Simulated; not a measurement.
# Co2Sc4, PBE: a self-consistent calculation at fixed positions

Program: an electronic-structure code (development build), plane waves with its own PAW datasets. The cell is strained, with displaced atoms. It was generated, and needn't be a real material.

## Input

Lengths are in Å, energies in eV and positions fractional. Keys for the starting density, mixing and convergence are left out.

```yaml
crystal:
  lattice:
    - [-3.322843, 3.190432, 2.689832]
    - [3.372371, -3.363301, 2.942274]
    - [3.247084, 3.287543, -2.886055]
  atoms:
    - { symbol: Co, position: [0.246358, 0.249073, 0.027753] }
    - { symbol: Co, position: [0.732886, 0.763468, 0.99822] }
    - { symbol: Sc, position: [0.72587, 0.189254, 0.864393] }
    - { symbol: Sc, position: [0.157953, 0.305102, 0.503243] }
    - { symbol: Sc, position: [0.306251, 0.817167, 0.156809] }
    - { symbol: Sc, position: [0.851782, 0.676782, 0.485948] }
kpoints:
  mp_grid: { grid: [5, 4, 4], shift: [0.5, 0.0, 0.5] }
magnetization:
  spin_polarized: false
scf:
  occupations: { method: fermi_dirac }
  lower_state_search: "off"
hamiltonian:
  pseudopotentials: { kind: paw }
  xc: pbe
basis:
  ecutwfc: 420
```

## Result

- Free energy: -18796.6143 eV per cell, -3132.7690 eV per atom (its zero depends on the PAW datasets)
- Energy extrapolated to zero smearing: -18796.4875 eV per cell
- Valence electrons: 78
- k-points at the start of the run: 40
- Spin: not polarised

Electrons near each atom are the smooth valence density's integral over a sphere (radii in Å: Co 1.39, Sc 1.40). The spheres may overlap, only waves up to 11 Å⁻¹ are summed, and the values aren't ionic charges.

| Atom | Electrons |
|---|---|
| Co 1 | 16.62 |
| Co 2 | 16.58 |
| Sc 3 | 9.58 |
| Sc 4 | 9.54 |
| Sc 5 | 9.51 |
| Sc 6 | 9.48 |

Long-wave Fourier components of the smooth valence density, as its integral over the cell times exp(-iG·r), in electrons:

| h k l | d, Å | Re | Im |
|---|---|---|---|
| 1 -1 0 | 4.678 | 21.9 | 3.73 |
| 0 0 1 | 4.575 | 23.0 | -3.69 |
| 0 1 -1 | 4.377 | 1.55 | -0.08 |
| 0 1 0 | 4.320 | 1.31 | -0.56 |
| 1 0 -1 | 4.251 | 1.52 | 0.53 |
| 1 0 0 | 4.122 | 3.93 | 0.04 |
| 1 -1 -1 | 3.309 | 12.9 | 5.84 |
| 1 -1 1 | 3.234 | 8.58 | 2.42 |
| 1 1 -1 | 2.812 | -1.19 | -3.33 |
| 1 -2 0 | 2.675 | -13.9 | 2.41 |
| 1 -2 1 | 2.668 | 20.2 | -1.39 |
| 0 1 -2 | 2.614 | -8.92 | -0.56 |
| 1 0 -2 | 2.605 | 21.5 | 0.41 |
| 2 -1 -1 | 2.583 | -19.5 | 2.33 |

This state isn't known to be the ground state.
